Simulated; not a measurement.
# Si2Sm2Au2, PBE +U: a self-consistent calculation at fixed positions

Program: an electronic-structure code (development build), plane waves with its own PAW datasets. The cell is a known structure type with other elements put in, at an estimated volume. It was generated, and needn't be a real material.

## Input

Lengths are in Å, energies in eV and positions fractional. Keys for the starting density, mixing and convergence are left out.

```yaml
crystal:
  lattice:
    - [4.35557091, 0.0, 0.0]
    - [-2.17778496, 3.77203792, 0.0]
    - [0.0, 0.0, 7.66491088]
  atoms:
    - { symbol: Si, position: [0.3333, 0.6667, 0.775] }
    - { symbol: Si, position: [0.6666, 0.3333, 0.275] }
    - { symbol: Sm, position: [0.0, 0.0, 0.0] }
    - { symbol: Sm, position: [0.0, 0.0, 0.5] }
    - { symbol: Au, position: [0.3333, 0.6667, 0.234] }
    - { symbol: Au, position: [0.6666, 0.3333, 0.734] }
kpoints:
  mp_grid: { grid: [5, 5, 3], shift: [0.0, 0.0, 0.5] }
magnetization:
  spin_polarized: true
scf:
  occupations: { method: cold, width: 0.0371 }
hamiltonian:
  pseudopotentials: { kind: paw }
  xc: pbe
  hubbard:
    projectors: all-electron-ortho-atomic
    sites: [{ species: Sm, l: f, u_eff: 5.78 }]
basis:
  ecutwfc: 420
```

## Result

- Free energy: -44061.4232 eV per cell, -7343.5705 eV per atom (its zero depends on the PAW datasets)
- Energy extrapolated to zero smearing: -44061.4235 eV per cell
- Valence electrons: 78
- k-points at the start of the run: 24
- Spin: collinear
- Total spin moment of the cell: about 12.2 μB

Electrons near each atom are the smooth valence density's integral over a sphere (radii in Å: Si 1.40, Sm 1.40, Au 1.40). The spheres may overlap, only waves up to 11 Å⁻¹ are summed, and the values aren't ionic charges. The spin moments are the program's own, from other spheres that don't overlap.

| Atom | Electrons | Spin moment, μB |
|---|---|---|
| Si 1 | 3.42 | 0.02 |
| Si 2 | 3.42 | 0.02 |
| Sm 3 | 13.89 | 5.79 |
| Sm 4 | 13.89 | 5.79 |
| Au 5 | 18.04 | 0.01 |
| Au 6 | 18.04 | 0.01 |

Long-wave Fourier components of the smooth valence density, as the integral over the cell of the density times exp(-iG·r), in electrons:

| h k l | d, Å | Re | Im |
|---|---|---|---|
| 0 0 2 | 3.833 | -9.31 | -4.40 |
| 0 1 0 | 3.772 | 5.61 | 0.00 |
| 1 -1 0 | 3.772 | 5.60 | 0.00 |
| 1 0 0 | 3.772 | 5.60 | 0.00 |
| 0 1 1 | 3.384 | 19.7 | 2.68 |
| 0 1 -1 | 3.384 | -19.7 | 2.68 |
| 1 -1 1 | 3.384 | 19.7 | 2.68 |
| 1 -1 -1 | 3.384 | -19.7 | 2.67 |
| 1 0 1 | 3.384 | -19.7 | -2.68 |
| 1 0 -1 | 3.384 | 19.7 | -2.67 |
| 0 1 2 | 2.688 | 26.8 | 1.84 |
| 0 1 -2 | 2.688 | 26.8 | -1.84 |
| 1 -1 2 | 2.688 | 26.7 | 1.84 |
| 1 -1 -2 | 2.688 | 26.7 | -1.84 |

This state isn't known to be the ground state. An open f shell has many self-consistent states, and a run often ends in a higher one.
